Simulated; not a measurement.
# Mn3LiN, r2SCAN: a self-consistent calculation at fixed positions

Program: an electronic-structure code (development build), plane waves with its own PAW datasets. The cell is a known structure type with other elements put in, then strained and with its atoms displaced. It was generated, and needn't be a real material.

## Input

Lengths are in Å, energies in eV and positions fractional. Keys for the starting density, mixing and convergence are left out.

```yaml
crystal:
  lattice:
    - [3.755575, 0.030005, -0.044256]
    - [0.030005, 3.794978, 0.068667]
    - [-0.044256, 0.068667, 3.788078]
  atoms:
    - { symbol: Mn, position: [0.010121, 0.562457, 0.516568] }
    - { symbol: Mn, position: [0.4972, 0.968696, 0.534539] }
    - { symbol: Mn, position: [0.494516, 0.500448, 0.955521] }
    - { symbol: Li, position: [0.047489, 0.037393, 0.008721] }
    - { symbol: "N", position: [0.429984, 0.546878, 0.524821] }
kpoints:
  mp_grid: { grid: [5, 5, 5], shift: [0.5, 0.0, 0.5] }
magnetization:
  spin_polarized: false
scf:
  occupations: { method: gaussian, width: 0.0883 }
  lower_state_search: "off"
hamiltonian:
  pseudopotentials: { kind: paw }
  xc: r2scan
basis:
  ecutwfc: 500
```

## Result

- Free energy: -12297.9717 eV per cell, -2459.5943 eV per atom (its zero depends on the PAW datasets)
- Energy extrapolated to zero smearing: -12297.9634 eV per cell
- Valence electrons: 53
- k-points at the start of the run: 63
- Spin: not polarised

Electrons near each atom are the smooth valence density's integral over a sphere (radii in Å: Mn 1.40, Li 1.40, N 1.02). The spheres may overlap, only waves up to 11 Å⁻¹ are summed, and the values aren't ionic charges.

| Atom | Electrons |
|---|---|
| Mn 1 | 15.82 |
| Mn 2 | 15.67 |
| Mn 3 | 15.57 |
| Li 4 | 3.28 |
| N 5 | 5.96 |

Long-wave Fourier components of the smooth valence density, as its integral over the cell times exp(-iG·r), in electrons:

| h k l | d, Å | Re | Im |
|---|---|---|---|
| 0 1 0 | 3.793 | -12.6 | 7.52 |
| 0 0 1 | 3.785 | -13.4 | 7.58 |
| 1 0 0 | 3.754 | -13.1 | -3.64 |
| 0 1 1 | 2.729 | -6.10 | -9.16 |
| 1 0 -1 | 2.698 | -5.43 | 5.64 |
| 1 1 0 | 2.691 | -3.95 | 2.04 |
| 1 -1 0 | 2.646 | -4.94 | 1.00 |
| 1 0 1 | 2.634 | -4.61 | -3.04 |
| 0 1 -1 | 2.632 | -4.06 | -4.62 |
| 1 -1 -1 | 2.213 | 23.7 | -0.21 |
| 1 1 1 | 2.202 | 21.8 | -2.70 |
| 1 1 -1 | 2.184 | 21.9 | -2.84 |
| 1 -1 1 | 2.127 | 22.1 | -0.30 |
| 0 2 0 | 1.896 | 21.5 | -3.98 |

This state isn't known to be the ground state.
